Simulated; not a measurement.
# F6Rb2YCo, a composed functional: a self-consistent calculation at fixed positions

Program: an electronic-structure code (development build), plane waves with its own PAW datasets. The cell is a known structure type with other elements put in, at an estimated volume. It was generated, and needn't be a real material.

## Input

Lengths are in Å, energies in eV and positions fractional. Keys for the starting density, mixing and convergence are left out.

```yaml
crystal:
  lattice:
    - [0.0, 4.32880429, 4.32880429]
    - [4.32880429, 0.0, 4.32880429]
    - [4.32880429, 4.32880429, 0.0]
  atoms:
    - { symbol: F, position: [0.78, 0.22, 0.22] }
    - { symbol: F, position: [0.22, 0.78, 0.22] }
    - { symbol: F, position: [0.22, 0.78, 0.78] }
    - { symbol: F, position: [0.78, 0.22, 0.78] }
    - { symbol: F, position: [0.22, 0.22, 0.78] }
    - { symbol: F, position: [0.78, 0.78, 0.22] }
    - { symbol: Rb, position: [0.25, 0.25, 0.25] }
    - { symbol: Rb, position: [0.75, 0.75, 0.75] }
    - { symbol: "Y", position: [0.5, 0.5, 0.5] }
    - { symbol: Co, position: [0.0, 0.0, 0.0] }
kpoints:
  mp_grid: { grid: [4, 4, 4], shift: [0.0, 0.0, 0.0] }
magnetization:
  spin_polarized: false
scf:
  occupations: { method: fermi_dirac }
  lower_state_search: "off"
hamiltonian:
  pseudopotentials: { kind: paw }
  xc: { exchange: { rpbe: 0.11, pbe: 0.89 }, correlation: lyp }
basis:
  ecutwfc: 420
```

## Result

- Free energy: -20376.9161 eV per cell, -2037.6916 eV per atom (its zero depends on the PAW datasets)
- Energy extrapolated to zero smearing: -20376.7457 eV per cell
- Valence electrons: 88
- k-points at the start of the run: 8
- Spin: not polarised

Electrons near each atom are the smooth valence density's integral over a sphere (radii in Å: F 0.96, Rb 1.40, Y 1.40, Co 1.39). The spheres may overlap, only waves up to 11 Å⁻¹ are summed, and the values aren't ionic charges.

| Atom | Electrons |
|---|---|
| F 1 | 6.72 |
| F 2 | 6.72 |
| F 3 | 6.72 |
| F 4 | 6.72 |
| F 5 | 6.72 |
| F 6 | 6.72 |
| Rb 7 | 7.48 |
| Rb 8 | 7.48 |
| Y 9 | 8.76 |
| Co 10 | 17.70 |

Long-wave Fourier components of the smooth valence density, as its integral over the cell times exp(-iG·r), in electrons:

| h k l | d, Å | Re | Im |
|---|---|---|---|
| 0 0 1 | 4.998 | 14.4 | 0.00 |
| 0 1 0 | 4.998 | 14.4 | 0.00 |
| 1 0 0 | 4.998 | 14.4 | 0.00 |
| 1 1 1 | 4.998 | 14.4 | 0.00 |
| 0 1 1 | 4.329 | 23.3 | 0.00 |
| 1 0 1 | 4.329 | 23.3 | 0.00 |
| 1 1 0 | 4.329 | 23.3 | 0.00 |
| 0 1 -1 | 3.061 | 17.0 | 0.00 |
| 1 0 -1 | 3.061 | 17.0 | 0.00 |
| 1 1 2 | 3.061 | 17.0 | 0.00 |
| 1 2 1 | 3.061 | 17.0 | 0.00 |
| 1 -1 0 | 3.061 | 17.0 | 0.00 |
| 2 1 1 | 3.061 | 17.0 | 0.00 |
| 0 1 2 | 2.610 | 5.56 | 0.00 |

This state isn't known to be the ground state.
